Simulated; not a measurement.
# BaP2Mn2Zr2Se2Ge2, r2SCAN: a self-consistent calculation at fixed positions

Program: an electronic-structure code (development build), plane waves with its own PAW datasets. The cell is a stack of two films. It was generated, and needn't be a real material.

## Input

Lengths are in Å, energies in eV and positions fractional. Keys for the starting density, mixing and convergence are left out.

```yaml
crystal:
  lattice:
    - [8.677082, -0.064137, 0.017462]
    - [0.473088, -3.914938, -0.017412]
    - [0.014962, 0.035718, 7.583339]
  atoms:
    - { symbol: Ba, position: [0.990674, 0.544852, 0.217684] }
    - { symbol: P, position: [0.292397, 0.911135, 0.2552] }
    - { symbol: P, position: [0.677915, 0.202436, 0.184663] }
    - { symbol: Mn, position: [0.568149, 0.750339, 0.318691] }
    - { symbol: Mn, position: [0.416567, 0.330498, 0.104923] }
    - { symbol: Zr, position: [0.066424, 0.697423, 0.583487] }
    - { symbol: Zr, position: [0.539217, 0.205937, 0.811607] }
    - { symbol: Se, position: [0.418156, 0.69509, 0.578255] }
    - { symbol: Se, position: [0.185678, 0.208304, 0.809093] }
    - { symbol: Ge, position: [0.802331, 0.216275, 0.581427] }
    - { symbol: Ge, position: [0.801565, 0.713314, 0.811918] }
kpoints:
  mp_grid: { grid: [2, 5, 3], shift: [0.5, 0.5, 0.5] }
magnetization:
  spin_polarized: false
scf:
  occupations: { method: gaussian, width: 0.1404 }
  lower_state_search: "off"
hamiltonian:
  pseudopotentials: { kind: paw }
  xc: r2scan
basis:
  ecutwfc: 500
```

## Result

- Free energy: -43243.9528 eV per cell, -3931.2684 eV per atom (its zero depends on the PAW datasets)
- Energy extrapolated to zero smearing: -43243.9031 eV per cell
- Valence electrons: 134
- k-points at the start of the run: 15
- Spin: not polarised

Electrons near each atom are the smooth valence density's integral over a sphere (radii in Å: Ba 1.40, P 1.39, Mn 1.40, Zr 1.40, Se 1.40, Ge 1.40). The spheres may overlap, only waves up to 11 Å⁻¹ are summed, and the values aren't ionic charges.

| Atom | Electrons |
|---|---|
| Ba 1 | 7.42 |
| P 2 | 4.44 |
| P 3 | 4.56 |
| Mn 4 | 14.48 |
| Mn 5 | 14.53 |
| Zr 6 | 9.88 |
| Zr 7 | 9.94 |
| Se 8 | 15.14 |
| Se 9 | 15.00 |
| Ge 10 | 12.91 |
| Ge 11 | 12.91 |

Long-wave Fourier components of the smooth valence density, as its integral over the cell times exp(-iG·r), in electrons:

| h k l | d, Å | Re | Im |
|---|---|---|---|
| 1 0 0 | 8.607 | -19.3 | 0.94 |
| 0 0 1 | 7.583 | -10.8 | 16.9 |
| 1 0 1 | 5.704 | -3.93 | 8.48 |
| 1 0 -1 | 5.675 | -2.80 | -20.9 |
| 2 0 0 | 4.303 | 7.39 | 6.96 |
| 0 1 0 | 3.911 | -9.01 | 1.13 |
| 0 0 2 | 3.792 | -19.6 | -11.0 |
| 2 0 1 | 3.751 | -6.38 | -21.7 |
| 1 1 0 | 3.745 | -7.06 | 0.12 |
| 2 0 -1 | 3.735 | -2.67 | 18.3 |
| 0 1 -1 | 3.490 | -8.91 | -27.7 |
| 1 0 2 | 3.476 | -7.07 | -1.47 |
| 1 0 -2 | 3.463 | 6.34 | -5.51 |
| 0 1 1 | 3.463 | 7.83 | -17.1 |

This state isn't known to be the ground state.
